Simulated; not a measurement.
# V2YbAg3, PBE: a self-consistent calculation at fixed positions

Program: an electronic-structure code (development build), plane waves with its own PAW datasets. The cell is a known structure type with other elements put in, at an estimated volume. It was generated, and needn't be a real material.

## Input

Lengths are in Å, energies in eV and positions fractional. Keys for the starting density, mixing and convergence are left out.

```yaml
crystal:
  lattice:
    - [2.72011565, 4.71137685, 0.0]
    - [-2.72011565, 4.71137685, 0.0]
    - [0.0, 0.0, 4.41963824]
  atoms:
    - { symbol: V, position: [0.3333, 0.3334, 0.0], spin: 2.0 }
    - { symbol: V, position: [0.6666, 0.6667, 0.0], spin: -2.0 }
    - { symbol: Yb, position: [0.0, 0.0, 0.0], spin: 1.0 }
    - { symbol: Ag, position: [0.5, 0.5, 0.5] }
    - { symbol: Ag, position: [0.5, 0.0, 0.5] }
    - { symbol: Ag, position: [0.0, 0.5, 0.5] }
kpoints:
  mp_grid: { grid: [4, 4, 4], shift: [0.0, 0.0, 0.5] }
magnetization:
  spin_polarized: true
scf:
  occupations: { method: methfessel_paxton, width: 0.1196 }
hamiltonian:
  pseudopotentials: { kind: paw }
  xc: pbe
basis:
  ecutwfc: 420
```

## Result

- Free energy: -42389.1825 eV per cell, -7064.8638 eV per atom (its zero depends on the PAW datasets)
- Energy extrapolated to zero smearing: -42389.1841 eV per cell
- Valence electrons: 107
- k-points at the start of the run: 20
- Spin: collinear
- Total spin moment of the cell: about 0.0 μB

Electrons near each atom are the smooth valence density's integral over a sphere (radii in Å: V 1.40, Yb 1.40, Ag 1.40). The spheres may overlap, only waves up to 11 Å⁻¹ are summed, and the values aren't ionic charges. The spin moments are the program's own, from other spheres that don't overlap.

| Atom | Electrons | Spin moment, μB |
|---|---|---|
| V 1 | 12.08 | 2.22 |
| V 2 | 12.08 | -2.22 |
| Yb 3 | 22.02 | 0.00 |
| Ag 4 | 18.30 | 0.00 |
| Ag 5 | 18.30 | 0.00 |
| Ag 6 | 18.30 | 0.00 |

Long-wave Fourier components of the smooth valence density, as its integral over the cell times exp(-iG·r), in electrons:

| h k l | d, Å | Re | Im |
|---|---|---|---|
| 0 1 0 | 4.711 | -6.50 | 0.00 |
| 1 0 0 | 4.711 | -6.50 | 0.00 |
| 1 1 0 | 4.711 | -6.50 | 0.00 |
| 0 0 1 | 4.420 | -6.17 | 0.00 |
| 0 1 1 | 3.223 | 21.6 | 0.00 |
| 0 1 -1 | 3.223 | 21.6 | 0.00 |
| 1 0 1 | 3.223 | 21.6 | 0.00 |
| 1 0 -1 | 3.223 | 21.6 | 0.00 |
| 1 1 1 | 3.223 | 21.6 | 0.00 |
| 1 1 -1 | 3.223 | 21.6 | 0.00 |
| 1 -1 0 | 2.720 | 19.1 | 0.01 |
| 1 2 0 | 2.720 | 19.1 | 0.00 |
| 2 1 0 | 2.720 | 19.1 | 0.00 |
| 0 2 0 | 2.356 | 37.5 | 0.00 |

This state isn't known to be the ground state.
